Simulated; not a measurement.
# Mg4Se8, a composed functional: a self-consistent calculation at fixed positions

Program: an electronic-structure code (development build), plane waves with its own PAW datasets. The cell is a known structure type with other elements put in, then strained and with its atoms displaced. It was generated, and needn't be a real material.

## Input

Lengths are in Å, energies in eV and positions fractional. Keys for the starting density, mixing and convergence are left out.

```yaml
crystal:
  lattice:
    - [6.513265, 0.103534, -0.094347]
    - [0.103534, 6.356827, 0.057021]
    - [-0.094347, 0.057021, 7.001809]
  atoms:
    - { symbol: Mg, position: [0.022703, 0.992802, 0.989689] }
    - { symbol: Mg, position: [0.504365, 0.984442, 0.506822] }
    - { symbol: Mg, position: [0.496687, 0.497978, 0.980447] }
    - { symbol: Mg, position: [0.996534, 0.508788, 0.506529] }
    - { symbol: Se, position: [0.396796, 0.406418, 0.404325] }
    - { symbol: Se, position: [0.137034, 0.62105, 0.898436] }
    - { symbol: Se, position: [0.885129, 0.119003, 0.613374] }
    - { symbol: Se, position: [0.6054, 0.91055, 0.117027] }
    - { symbol: Se, position: [0.599997, 0.623038, 0.599353] }
    - { symbol: Se, position: [0.888857, 0.371899, 0.089024] }
    - { symbol: Se, position: [0.121141, 0.893057, 0.37801] }
    - { symbol: Se, position: [0.392048, 0.088581, 0.895558] }
kpoints:
  mp_grid: { grid: [3, 3, 3], shift: [0.0, 0.5, 0.5] }
magnetization:
  spin_polarized: false
scf:
  occupations: { method: fermi_dirac }
  lower_state_search: "off"
hamiltonian:
  pseudopotentials: { kind: paw }
  xc: { exchange: { slater: 0.38, b88: 0.62 }, correlation: pbesol }
total_charge: -2
basis:
  ecutwfc: 420
```

## Result

- Free energy: -51131.6159 eV per cell, -4260.9680 eV per atom (its zero depends on the PAW datasets)
- Energy extrapolated to zero smearing: -51131.4935 eV per cell
- Valence electrons: 170
- k-points at the start of the run: 14
- Spin: not polarised

Electrons near each atom are the smooth valence density's integral over a sphere (radii in Å: Mg 1.40, Se 1.40). The spheres may overlap, only waves up to 11 Å⁻¹ are summed, and the values aren't ionic charges.

| Atom | Electrons |
|---|---|
| Mg 1 | 9.02 |
| Mg 2 | 9.04 |
| Mg 3 | 8.95 |
| Mg 4 | 8.85 |
| Se 5 | 15.05 |
| Se 6 | 15.11 |
| Se 7 | 15.05 |
| Se 8 | 15.09 |
| Se 9 | 15.17 |
| Se 10 | 15.02 |
| Se 11 | 15.05 |
| Se 12 | 15.15 |

Long-wave Fourier components of the smooth valence density, as its integral over the cell times exp(-iG·r), in electrons:

| h k l | d, Å | Re | Im |
|---|---|---|---|
| 0 0 1 | 6.999 | 1.01 | 2.20 |
| 1 0 0 | 6.509 | -4.00 | -3.57 |
| 0 1 0 | 6.354 | 3.55 | 2.50 |
| 1 0 -1 | 4.835 | 2.68 | -2.48 |
| 0 1 1 | 4.747 | 4.16 | -4.82 |
| 1 0 1 | 4.700 | 2.60 | -3.40 |
| 0 1 -1 | 4.663 | 3.16 | -0.51 |
| 1 1 0 | 4.622 | 6.81 | -3.21 |
| 1 -1 0 | 4.474 | -6.02 | 4.42 |
| 1 1 -1 | 3.870 | -12.6 | -0.59 |
| 1 1 1 | 3.844 | -10.6 | 1.08 |
| 1 -1 -1 | 3.826 | -16.1 | -2.96 |
| 1 -1 1 | 3.716 | -20.3 | -2.67 |
| 0 0 2 | 3.499 | 52.8 | 1.82 |

This state isn't known to be the ground state.
